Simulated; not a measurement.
# OH2, r2SCAN: a self-consistent calculation at fixed positions

Program: an electronic-structure code (development build), plane waves with its own PAW datasets. The system is an isolated atom, molecule or cluster in a periodic box.

## Input

Lengths are in Å, energies in eV and positions fractional. Keys for the starting density, mixing and convergence are left out.

```yaml
crystal:
  lattice:
    - [13.196824, 0.0, 0.0]
    - [0.0, 11.972733, 0.0]
    - [0.0, 0.0, 12.136039]
  atoms:
    - { symbol: O, position: [0.498667971, 0.481905033, 0.475420392] }
    - { symbol: H, position: [0.562794791, 0.518094967, 0.511711088] }
    - { symbol: H, position: [0.437205209, 0.515054071, 0.524579608] }
kpoints:
  mp_grid: { grid: [1, 1, 1], shift: [0.0, 0.0, 0.0] }
magnetization:
  spin_polarized: false
scf:
  occupations: { method: gaussian, width: 0.1072 }
  lower_state_search: "off"
hamiltonian:
  pseudopotentials: { kind: paw }
  xc: r2scan
basis:
  ecutwfc: 500
```

## Result

- Free energy: -599.9181 eV per cell, -199.9727 eV per atom (its zero depends on the PAW datasets)
- Energy extrapolated to zero smearing: -599.9181 eV per cell
- Valence electrons: 8
- k-points at the start of the run: 1
- Spin: not polarised

Electrons near each atom are the smooth valence density's integral over a sphere (radii in Å: O 0.95, H 0.66). The spheres may overlap, only waves up to 11 Å⁻¹ are summed, and the values aren't ionic charges.

| Atom | Electrons |
|---|---|
| O 1 | 5.79 |
| H 2 | 0.87 |
| H 3 | 0.80 |

Long-wave Fourier components of the smooth valence density, as its integral over the cell times exp(-iG·r), in electrons:

| h k l | d, Å | Re | Im |
|---|---|---|---|
| 1 0 0 | 13.197 | -7.75 | -0.06 |
| 0 0 1 | 12.136 | -7.71 | -0.83 |
| 0 1 0 | 11.973 | -7.74 | -0.59 |
| 1 0 1 | 8.933 | 7.48 | 0.88 |
| 1 0 -1 | 8.933 | 7.46 | -0.78 |
| 1 1 0 | 8.867 | 7.49 | 0.64 |
| 1 -1 0 | 8.867 | 7.50 | -0.53 |
| 0 1 1 | 8.523 | 7.35 | 1.37 |
| 0 1 -1 | 8.523 | 7.57 | -0.24 |
| 1 1 1 | 7.160 | -7.13 | -1.41 |
| 1 1 -1 | 7.160 | -7.32 | 0.18 |
| 1 -1 1 | 7.160 | -7.35 | -0.29 |
| 1 -1 -1 | 7.160 | -7.13 | 1.32 |
| 2 0 0 | 6.598 | 7.05 | 0.10 |

This state isn't known to be the ground state.
